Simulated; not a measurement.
# AuYb, a composed functional: a self-consistent calculation at fixed positions

Program: an electronic-structure code (development build), plane waves with its own PAW datasets. The cell is a known structure type with other elements put in, then strained and with its atoms displaced. It was generated, and needn't be a real material.

## Input

Lengths are in Å, energies in eV and positions fractional. Keys for the starting density, mixing and convergence are left out.

```yaml
crystal:
  lattice:
    - [3.498028, -0.03639, 0.014964]
    - [-0.03639, 3.406913, -0.023448]
    - [0.014964, -0.023448, 3.420568]
  atoms:
    - { symbol: Au, position: [0.950899, 0.04563, 0.024337] }
    - { symbol: Yb, position: [0.558946, 0.485822, 0.488668] }
kpoints:
  mp_grid: { grid: [5, 5, 5], shift: [0.5, 0.0, 0.5] }
magnetization:
  spin_polarized: false
scf:
  occupations: { method: fermi_dirac, width: 0.062 }
  lower_state_search: standard
hamiltonian:
  pseudopotentials: { kind: paw }
  xc: { exchange: r2scan, correlation: pbesol }
basis:
  ecutwfc: 500
```

## Result

- Free energy: -26995.9128 eV per cell, -13497.9564 eV per atom (its zero depends on the PAW datasets)
- Energy extrapolated to zero smearing: -26995.8965 eV per cell
- Valence electrons: 43
- k-points at the start of the run: 63
- Spin: not polarised

Electrons near each atom are the smooth valence density's integral over a sphere (radii in Å: Au 1.40, Yb 1.40). The spheres may overlap, only waves up to 11 Å⁻¹ are summed, and the values aren't ionic charges.

| Atom | Electrons |
|---|---|
| Au 1 | 18.10 |
| Yb 2 | 22.29 |

Long-wave Fourier components of the smooth valence density, as the integral over the cell of the density times exp(-iG·r), in electrons:

| h k l | d, Å | Re | Im |
|---|---|---|---|
| 1 0 0 | 3.497 | -4.03 | 10.6 |
| 0 0 1 | 3.420 | -4.71 | -3.27 |
| 0 1 0 | 3.406 | -5.09 | -5.28 |
| 1 -1 0 | 2.466 | 20.8 | -1.02 |
| 1 0 1 | 2.456 | 23.1 | -2.76 |
| 1 0 -1 | 2.435 | 21.3 | -1.90 |
| 0 1 -1 | 2.430 | 23.5 | -0.99 |
| 1 1 0 | 2.415 | 22.9 | -3.73 |
| 0 1 1 | 2.397 | 22.2 | -1.68 |
| 1 -1 1 | 2.015 | -4.80 | 7.60 |
| 1 -1 -1 | 1.986 | -5.23 | 10.7 |
| 1 1 -1 | 1.976 | -4.37 | 5.27 |
| 1 1 1 | 1.969 | -4.78 | 1.57 |
| 2 0 0 | 1.749 | 11.9 | -3.63 |

This state isn't known to be the ground state.
